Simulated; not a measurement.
# K4F12Rh2Na2, PBE +U: a self-consistent calculation at fixed positions

Program: an electronic-structure code (development build), plane waves with its own PAW datasets. The cell is a slab in vacuum. It was generated, and needn't be a real material.

## Input

Lengths are in Å, energies in eV and positions fractional. Keys for the starting density, mixing and convergence are left out.

```yaml
crystal:
  lattice:
    - [5.981238, 0.0, 0.0]
    - [0.0265, 5.920974, 0.0]
    - [0.0, 0.0, 23.22988708]
  atoms:
    - { symbol: K, position: [0.857222, 0.628823, 0.45434097] }
    - { symbol: K, position: [0.348114, 0.140259, 0.62985309] }
    - { symbol: K, position: [0.372715, 0.116199, 0.45586417] }
    - { symbol: K, position: [0.851636, 0.642631, 0.63052121] }
    - { symbol: F, position: [0.122243, 0.355646, 0.36855385] }
    - { symbol: F, position: [0.602387, 0.876328, 0.53987718] }
    - { symbol: F, position: [0.646585, 0.370261, 0.36817108] }
    - { symbol: F, position: [0.116976, 0.87663, 0.5437265] }
    - { symbol: F, position: [0.634335, 0.885836, 0.36721367] }
    - { symbol: F, position: [0.11513, 0.389634, 0.54201438] }
    - { symbol: F, position: [0.120501, 0.890523, 0.3678326] }
    - { symbol: F, position: [0.594495, 0.393584, 0.54083262] }
    - { symbol: F, position: [0.871886, 0.133301, 0.45035094] }
    - { symbol: F, position: [0.356053, 0.645918, 0.62827282] }
    - { symbol: F, position: [0.364247, 0.617858, 0.46246568] }
    - { symbol: F, position: [0.841981, 0.14953, 0.63409207] }
    - { symbol: Rh, position: [0.88089, 0.116328, 0.36590794], spin: 1.0 }
    - { symbol: Rh, position: [0.35831, 0.639386, 0.54273662], spin: 1.0 }
    - { symbol: Na, position: [0.370523, 0.626126, 0.36869161] }
    - { symbol: Na, position: [0.862329, 0.128405, 0.54324927] }
kpoints:
  mp_grid: { grid: [3, 3, 1], shift: [0.5, 0.5, 0.0] }
magnetization:
  spin_polarized: true
scf:
  occupations: { method: fermi_dirac }
hamiltonian:
  pseudopotentials: { kind: paw }
  xc: pbe
  hubbard:
    sites: [{ species: Rh, l: d, u_eff: 0.95 }]
    projectors: all-electron-ortho-atomic
efield:
  axis: 3
  dipole_correction: true
basis:
  ecutwfc: 420
```

## Result

- Free energy: -31640.6795 eV per cell, -1582.0340 eV per atom (its zero depends on the PAW datasets)
- Energy extrapolated to zero smearing: -31640.6689 eV per cell
- Valence electrons: 172
- k-points at the start of the run: 5
- Spin: collinear, with every site's spin moment under 0.01 μB

Electrons near each atom are the smooth valence density's integral over a sphere (radii in Å: K 1.40, F 0.96, Rh 1.40, Na 1.40). The spheres may overlap, only waves up to 11 Å⁻¹ are summed, and the values aren't ionic charges.

| Atom | Electrons |
|---|---|
| K 1 | 7.82 |
| K 2 | 7.79 |
| K 3 | 7.82 |
| K 4 | 7.79 |
| F 5 | 6.68 |
| F 6 | 6.70 |
| F 7 | 6.67 |
| F 8 | 6.71 |
| F 9 | 6.68 |
| F 10 | 6.68 |
| F 11 | 6.70 |
| F 12 | 6.69 |
| F 13 | 6.68 |
| F 14 | 6.69 |
| F 15 | 6.76 |
| F 16 | 6.67 |
| Rh 17 | 16.28 |
| Rh 18 | 16.63 |
| Na 19 | 8.50 |
| Na 20 | 8.72 |

Long-wave Fourier components of the smooth valence density, as its integral over the cell times exp(-iG·r), in electrons:

| h k l | d, Å | Re | Im |
|---|---|---|---|
| 0 0 1 | 23.230 | -140 | -11.2 |
| 0 0 2 | 11.615 | 64.6 | 11.2 |
| 0 0 3 | 7.743 | 8.51 | 2.76 |
| 1 0 0 | 5.981 | 0.83 | -0.60 |
| 0 1 0 | 5.921 | 2.01 | 0.65 |
| 0 0 4 | 5.808 | -40.1 | -23.3 |
| 1 0 1 | 5.792 | 7.02 | -3.62 |
| 1 0 -1 | 5.792 | -4.43 | 8.74 |
| 0 1 1 | 5.737 | -5.48 | -8.86 |
| 0 1 -1 | 5.737 | 6.17 | 3.79 |
| 1 0 2 | 5.317 | -14.7 | 2.20 |
| 1 0 -2 | 5.317 | 2.81 | -15.6 |
| 0 1 2 | 5.275 | 3.32 | 15.6 |
| 0 1 -2 | 5.275 | -14.3 | -2.46 |

This state isn't known to be the ground state.
